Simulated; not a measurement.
# S6P2Ag2, PBE: a self-consistent calculation at fixed positions

Program: an electronic-structure code (development build), plane waves with its own PAW datasets. The cell matches entry 2105351 of the Crystallography Open Database, at 0.999 times its volume per atom.

## Input

Lengths are in Å, energies in eV and positions fractional. Keys for the starting density, mixing and convergence are left out.

```yaml
crystal:
  lattice:
    - [5.603725, 3.498204, 0.0]
    - [5.603725, -3.498204, 0.0]
    - [1.569413, -3.498204, -5.385744]
  atoms:
    - { symbol: S, position: [0.1818, 0.1349, 0.0469] }
    - { symbol: S, position: [0.8182, 0.8651, 0.9531] }
    - { symbol: P, position: [0.3455, 0.937, 0.4085] }
    - { symbol: P, position: [0.6545, 0.063, 0.5915] }
    - { symbol: S, position: [0.279, 0.221, 0.5] }
    - { symbol: S, position: [0.721, 0.779, 0.5] }
    - { symbol: S, position: [0.2905, 0.6485, 0.642] }
    - { symbol: S, position: [0.7095, 0.3515, 0.358] }
    - { symbol: Ag, position: [0.2715, 0.7285, 0.0] }
    - { symbol: Ag, position: [0.7285, 0.2715, 0.0] }
kpoints:
  mp_grid: { grid: [3, 4, 4], shift: [0.5, 0.5, 0.5] }
magnetization:
  spin_polarized: false
scf:
  occupations: { method: fermi_dirac, width: 0.0485 }
  lower_state_search: "off"
hamiltonian:
  pseudopotentials: { kind: paw }
  xc: pbe
basis:
  ecutwfc: 420
```

## Result

- Free energy: -22106.2634 eV per cell, -2210.6263 eV per atom (its zero depends on the PAW datasets)
- Energy extrapolated to zero smearing: -22106.2634 eV per cell
- Valence electrons: 84
- k-points at the start of the run: 24
- Spin: not polarised

Electrons near each atom are the smooth valence density's integral over a sphere (radii in Å: S 1.32, P 1.39, Ag 1.40). The spheres may overlap, only waves up to 11 Å⁻¹ are summed, and the values aren't ionic charges.

| Atom | Electrons |
|---|---|
| S 1 | 5.48 |
| S 2 | 5.48 |
| P 3 | 5.59 |
| P 4 | 5.59 |
| S 5 | 5.50 |
| S 6 | 5.50 |
| S 7 | 5.46 |
| S 8 | 5.46 |
| Ag 9 | 17.94 |
| Ag 10 | 17.94 |

Long-wave Fourier components of the smooth valence density, as the integral over the cell of the density times exp(-iG·r), in electrons:

| h k l | d, Å | Re | Im |
|---|---|---|---|
| 0 1 1 | 5.517 | -8.64 | 0.00 |
| 1 0 0 | 5.517 | -8.64 | 0.00 |
| 0 0 1 | 5.386 | 21.1 | 0.00 |
| 1 1 0 | 5.380 | 27.3 | 0.00 |
| 0 1 0 | 4.850 | 3.83 | 0.00 |
| 1 0 -1 | 4.850 | 3.83 | 0.00 |
| 1 1 1 | 4.485 | 24.5 | 0.00 |
| 1 -1 -1 | 3.498 | -15.5 | 0.00 |
| 1 1 -1 | 3.365 | 33.4 | 0.00 |
| 0 1 2 | 3.294 | 3.75 | 0.00 |
| 1 0 1 | 3.294 | 3.75 | 0.00 |
| 1 2 1 | 3.292 | -10.5 | 0.00 |
| 2 1 0 | 3.292 | -10.5 | 0.00 |
| 1 -1 0 | 2.934 | -20.5 | 0.00 |

This state isn't known to be the ground state.
